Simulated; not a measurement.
# O10Cs2KTa3, PBE: a self-consistent calculation at fixed positions

Program: an electronic-structure code (development build), plane waves with its own PAW datasets. The cell is disordered. It was generated, and needn't be a real material.

## Input

Lengths are in Å, energies in eV and positions fractional. Keys for the starting density, mixing and convergence are left out.

```yaml
crystal:
  lattice:
    - [6.31592, 0.015221, 0.088309]
    - [1.225345, 6.508693, 0.659745]
    - [-0.232064, 0.386793, 6.833279]
  atoms:
    - { symbol: O, position: [0.811321, 0.288135, 0.489982] }
    - { symbol: O, position: [0.087005, 0.86934, 0.118784] }
    - { symbol: O, position: [0.994846, 0.505549, 0.326681] }
    - { symbol: O, position: [0.305431, 0.106911, 0.991309] }
    - { symbol: Cs, position: [0.444239, 0.852575, 0.568997] }
    - { symbol: Cs, position: [0.352607, 0.496765, 0.07671] }
    - { symbol: O, position: [0.135386, 0.690782, 0.374393] }
    - { symbol: O, position: [0.832452, 0.522719, 0.027585] }
    - { symbol: K, position: [0.679751, 0.891426, 0.087596] }
    - { symbol: Ta, position: [0.478038, 0.333891, 0.635294] }
    - { symbol: Ta, position: [0.978513, 0.194332, 0.209015] }
    - { symbol: O, position: [0.722915, 0.500018, 0.309367] }
    - { symbol: O, position: [0.887583, 0.984641, 0.781095] }
    - { symbol: O, position: [0.153739, 0.580842, 0.6206] }
    - { symbol: O, position: [0.689679, 0.508378, 0.814511] }
    - { symbol: Ta, position: [0.02232, 0.293225, 0.773202] }
kpoints:
  mp_grid: { grid: [3, 3, 3], shift: [0.0, 0.0, 0.0] }
magnetization:
  spin_polarized: false
scf:
  occupations: { method: tetrahedron }
  lower_state_search: "off"
hamiltonian:
  pseudopotentials: { kind: paw }
  xc: pbe
basis:
  ecutwfc: 420
```

## Result

- Free energy: -48325.4996 eV per cell, -3020.3437 eV per atom (its zero depends on the PAW datasets)
- Valence electrons: 126
- k-points at the start of the run: 14
- Spin: not polarised

Electrons near each atom are the smooth valence density's integral over a sphere (radii in Å: O 0.95, Cs 1.40, K 1.40, Ta 1.40). The spheres may overlap, only waves up to 11 Å⁻¹ are summed, and the values aren't ionic charges.

| Atom | Electrons |
|---|---|
| O 1 | 5.52 |
| O 2 | 5.40 |
| O 3 | 5.44 |
| O 4 | 5.43 |
| Cs 5 | 6.73 |
| Cs 6 | 6.78 |
| O 7 | 5.36 |
| O 8 | 5.42 |
| K 9 | 7.94 |
| Ta 10 | 10.72 |
| Ta 11 | 10.75 |
| O 12 | 5.42 |
| O 13 | 5.36 |
| O 14 | 5.48 |
| O 15 | 5.49 |
| Ta 16 | 10.72 |

Long-wave Fourier components of the smooth valence density, as its integral over the cell times exp(-iG·r), in electrons:

| h k l | d, Å | Re | Im |
|---|---|---|---|
| 0 0 1 | 6.765 | 4.22 | -0.19 |
| 0 1 0 | 6.459 | -18.2 | -14.7 |
| 1 0 0 | 6.197 | 18.6 | 5.09 |
| 0 1 1 | 5.080 | 22.1 | 0.41 |
| 1 1 0 | 4.977 | 4.35 | -11.2 |
| 1 0 -1 | 4.685 | 2.44 | 14.8 |
| 1 0 1 | 4.462 | 6.30 | -8.11 |
| 0 1 -1 | 4.348 | 1.01 | 2.42 |
| 1 1 1 | 4.170 | -12.8 | -7.43 |
| 1 -1 0 | 4.094 | -4.56 | 2.19 |
| 1 1 -1 | 3.865 | -3.93 | -7.05 |
| 1 -1 -1 | 3.724 | 21.0 | -7.46 |
| 0 0 2 | 3.382 | -6.44 | -13.1 |
| 1 -1 1 | 3.317 | 15.5 | 6.49 |

This state isn't known to be the ground state.
